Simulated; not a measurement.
# Sc2Cu2, PBE: a self-consistent calculation at fixed positions

Program: an electronic-structure code (development build), plane waves with its own PAW datasets. The cell is disordered. It was generated, and needn't be a real material.

## Input

Lengths are in Å, energies in eV and positions fractional. Keys for the starting density, mixing and convergence are left out.

```yaml
crystal:
  lattice:
    - [3.18916, 0.394988, -1.82374]
    - [0.035637, 5.137621, 0.286233]
    - [2.570829, 0.54251, 3.32468]
  atoms:
    - { symbol: Sc, position: [0.016324, 0.145309, 0.595965] }
    - { symbol: Sc, position: [0.437197, 0.495983, 0.070953] }
    - { symbol: Cu, position: [0.947824, 0.654669, 0.557536] }
    - { symbol: Cu, position: [0.616112, 0.970533, 0.17385] }
kpoints:
  mp_grid: { grid: [5, 4, 4], shift: [0.5, 0.0, 0.0] }
magnetization:
  spin_polarized: false
scf:
  occupations: { method: methfessel_paxton, width: 0.0936 }
  lower_state_search: "off"
hamiltonian:
  pseudopotentials: { kind: paw }
  xc: pbe
basis:
  ecutwfc: 420
```

## Result

- Free energy: -17521.8018 eV per cell, -4380.4504 eV per atom (its zero depends on the PAW datasets)
- Energy extrapolated to zero smearing: -17521.8016 eV per cell
- Valence electrons: 60
- k-points at the start of the run: 42
- Spin: not polarised

Electrons near each atom are the smooth valence density's integral over a sphere (radii in Å: Sc 1.40, Cu 1.40). The spheres may overlap, only waves up to 11 Å⁻¹ are summed, and the values aren't ionic charges.

| Atom | Electrons |
|---|---|
| Sc 1 | 9.53 |
| Sc 2 | 9.48 |
| Cu 3 | 18.57 |
| Cu 4 | 18.52 |

Long-wave Fourier components of the smooth valence density, as its integral over the cell times exp(-iG·r), in electrons:

| h k l | d, Å | Re | Im |
|---|---|---|---|
| 0 1 0 | 5.056 | 3.79 | 10.2 |
| 0 0 1 | 4.132 | -7.15 | -7.67 |
| 1 0 0 | 3.646 | 3.70 | 12.0 |
| 0 1 1 | 3.495 | 6.35 | -17.4 |
| 1 1 0 | 3.046 | -15.1 | 13.6 |
| 0 1 -1 | 2.968 | 4.68 | 4.66 |
| 1 0 1 | 2.942 | -21.6 | 18.8 |
| 1 -1 0 | 2.876 | -2.78 | 4.11 |
| 1 1 1 | 2.750 | 14.4 | 7.73 |
| 1 0 -1 | 2.564 | -31.2 | -19.9 |
| 0 2 0 | 2.528 | 11.6 | -12.5 |
| 1 -1 1 | 2.377 | 13.0 | 20.4 |
| 1 -1 -1 | 2.345 | -10.9 | 9.01 |
| 0 2 1 | 2.335 | 26.1 | 2.34 |

This state isn't known to be the ground state.
